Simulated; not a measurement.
# NaScTe2, a composed functional: a self-consistent calculation at fixed positions

Program: an electronic-structure code (development build), plane waves with its own PAW datasets. The cell is strained, with displaced atoms. It was generated, and needn't be a real material.

## Input

Lengths are in Å, energies in eV and positions fractional. Keys for the starting density, mixing and convergence are left out.

```yaml
crystal:
  lattice:
    - [4.135902, -0.00839, -0.03175]
    - [-2.075217, 3.590303, -0.024353]
    - [-2.126865, 1.116915, 7.429376]
  atoms:
    - { symbol: Na, position: [0.981514, 0.950563, 0.044627] }
    - { symbol: Sc, position: [0.558245, 0.526083, 0.484468] }
    - { symbol: Te, position: [0.219059, 0.748636, 0.738504] }
    - { symbol: Te, position: [0.760965, 0.246339, 0.252526] }
kpoints:
  mp_grid: { grid: [5, 5, 3], shift: [0.0, 0.5, 0.0] }
magnetization:
  spin_polarized: false
scf:
  occupations: { method: fermi_dirac }
  lower_state_search: "off"
hamiltonian:
  pseudopotentials: { kind: paw }
  xc: { exchange: slater, correlation: vwn5 }
basis:
  ecutwfc: 420
```

## Result

- Free energy: -17215.8001 eV per cell, -4303.9500 eV per atom (its zero depends on the PAW datasets)
- Energy extrapolated to zero smearing: -17215.7985 eV per cell
- Valence electrons: 52
- k-points at the start of the run: 38
- Spin: not polarised

Electrons near each atom are the smooth valence density's integral over a sphere (radii in Å: Na 1.40, Sc 1.40, Te 1.40). The spheres may overlap, only waves up to 11 Å⁻¹ are summed, and the values aren't ionic charges.

| Atom | Electrons |
|---|---|
| Na 1 | 8.38 |
| Sc 2 | 9.43 |
| Te 3 | 14.18 |
| Te 4 | 14.30 |

Long-wave Fourier components of the smooth valence density, as its integral over the cell times exp(-iG·r), in electrons:

| h k l | d, Å | Re | Im |
|---|---|---|---|
| 0 0 1 | 7.425 | -2.95 | -3.26 |
| 0 0 2 | 3.712 | -8.91 | -3.68 |
| 0 1 0 | 3.552 | -0.15 | 3.32 |
| 1 -1 -1 | 3.545 | -1.80 | 2.66 |
| 1 0 0 | 3.517 | 3.22 | 3.58 |
| 1 0 -1 | 3.429 | -8.32 | -1.15 |
| 1 -1 0 | 3.414 | -7.12 | -3.75 |
| 0 1 1 | 3.391 | -6.99 | -1.18 |
| 0 1 -1 | 3.046 | 30.7 | 1.84 |
| 1 -1 -2 | 3.020 | 30.9 | -0.23 |
| 1 0 1 | 2.976 | 30.8 | -1.05 |
| 1 0 -2 | 2.822 | -0.75 | 7.27 |
| 1 -1 1 | 2.792 | 3.10 | -2.04 |
| 0 1 2 | 2.763 | 1.82 | -1.63 |

This state isn't known to be the ground state.
